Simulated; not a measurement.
# Cl7B8, a composed functional: a self-consistent calculation at fixed positions

Program: an electronic-structure code (development build), plane waves with its own PAW datasets. The cell is a crystal's, with a point defect. It was generated, and needn't be a real material. It carries a charge of +1 e.

## Input

Lengths are in Å, energies in eV and positions fractional. Keys for the starting density, mixing and convergence are left out.

```yaml
crystal:
  lattice:
    - [8.137213, -0.180249, 0.148542]
    - [-0.180249, 8.27595, 0.225812]
    - [0.100068, 0.152123, 5.479405]
  atoms:
    - { symbol: Cl, position: [0.004065, 0.277561, 0.207958] }
    - { symbol: Cl, position: [0.221726, 0.50328, 0.704422] }
    - { symbol: Cl, position: [0.999613, 0.726897, 0.190821] }
    - { symbol: Cl, position: [0.769886, 0.498449, 0.697413] }
    - { symbol: Cl, position: [0.496129, 0.224872, 0.311065] }
    - { symbol: Cl, position: [0.719112, 0.005993, 0.789308] }
    - { symbol: Cl, position: [0.50187, 0.782648, 0.297379] }
    - { symbol: B, position: [0.997105, 0.10114, 0.384113] }
    - { symbol: B, position: [0.408992, 0.495253, 0.893633] }
    - { symbol: B, position: [0.008764, 0.893216, 0.392287] }
    - { symbol: B, position: [0.602702, 0.498388, 0.882086] }
    - { symbol: B, position: [0.49681, 0.389522, 0.12324] }
    - { symbol: B, position: [0.897868, 0.003073, 0.607177] }
    - { symbol: B, position: [0.507446, 0.604434, 0.106795] }
    - { symbol: B, position: [0.100436, 0.987556, 0.617908] }
kpoints:
  mp_grid: { grid: [3, 2, 4], shift: [0.0, 0.0, 0.5] }
magnetization:
  spin_polarized: false
scf:
  occupations: { method: fermi_dirac }
  lower_state_search: "off"
hamiltonian:
  pseudopotentials: { kind: paw }
  xc: { exchange: { pbe: 0.24, b88: 0.76 }, correlation: lda }
total_charge: 1
basis:
  ecutwfc: 420
```

## Result

- Free energy: -8990.0456 eV per cell, -599.3364 eV per atom (its zero depends on the PAW datasets)
- Energy extrapolated to zero smearing: -8990.0053 eV per cell
- Valence electrons: 72
- k-points at the start of the run: 12
- Spin: not polarised

Electrons near each atom are the smooth valence density's integral over a sphere (radii in Å: Cl 1.28, B 1.15). The spheres may overlap, only waves up to 11 Å⁻¹ are summed, and the values aren't ionic charges.

| Atom | Electrons |
|---|---|
| Cl 1 | 6.30 |
| Cl 2 | 6.23 |
| Cl 3 | 6.22 |
| Cl 4 | 6.40 |
| Cl 5 | 6.39 |
| Cl 6 | 6.29 |
| Cl 7 | 6.23 |
| B 8 | 3.44 |
| B 9 | 3.36 |
| B 10 | 3.19 |
| B 11 | 3.67 |
| B 12 | 3.49 |
| B 13 | 3.49 |
| B 14 | 3.11 |
| B 15 | 2.78 |

Long-wave Fourier components of the smooth valence density, as the integral over the cell of the density times exp(-iG·r), in electrons:

| h k l | d, Å | Re | Im |
|---|---|---|---|
| 0 1 0 | 8.260 | -6.30 | -0.09 |
| 1 0 0 | 8.127 | 0.37 | 6.17 |
| 1 -1 0 | 5.929 | 8.25 | 5.07 |
| 1 1 0 | 5.666 | 8.35 | 5.84 |
| 0 0 1 | 5.470 | -2.29 | -5.07 |
| 0 1 1 | 4.684 | -8.06 | -4.60 |
| 1 0 1 | 4.621 | -10.8 | 1.75 |
| 1 0 -1 | 4.460 | -0.19 | 0.48 |
| 0 1 -1 | 4.447 | -7.71 | 5.84 |
| 0 2 0 | 4.130 | 5.62 | 0.67 |
| 1 1 1 | 4.070 | -4.64 | 2.82 |
| 2 0 0 | 4.064 | 15.4 | -2.67 |
| 1 -1 -1 | 4.046 | 4.83 | 0.94 |
| 1 -1 1 | 3.996 | -3.77 | 1.49 |

This state isn't known to be the ground state.
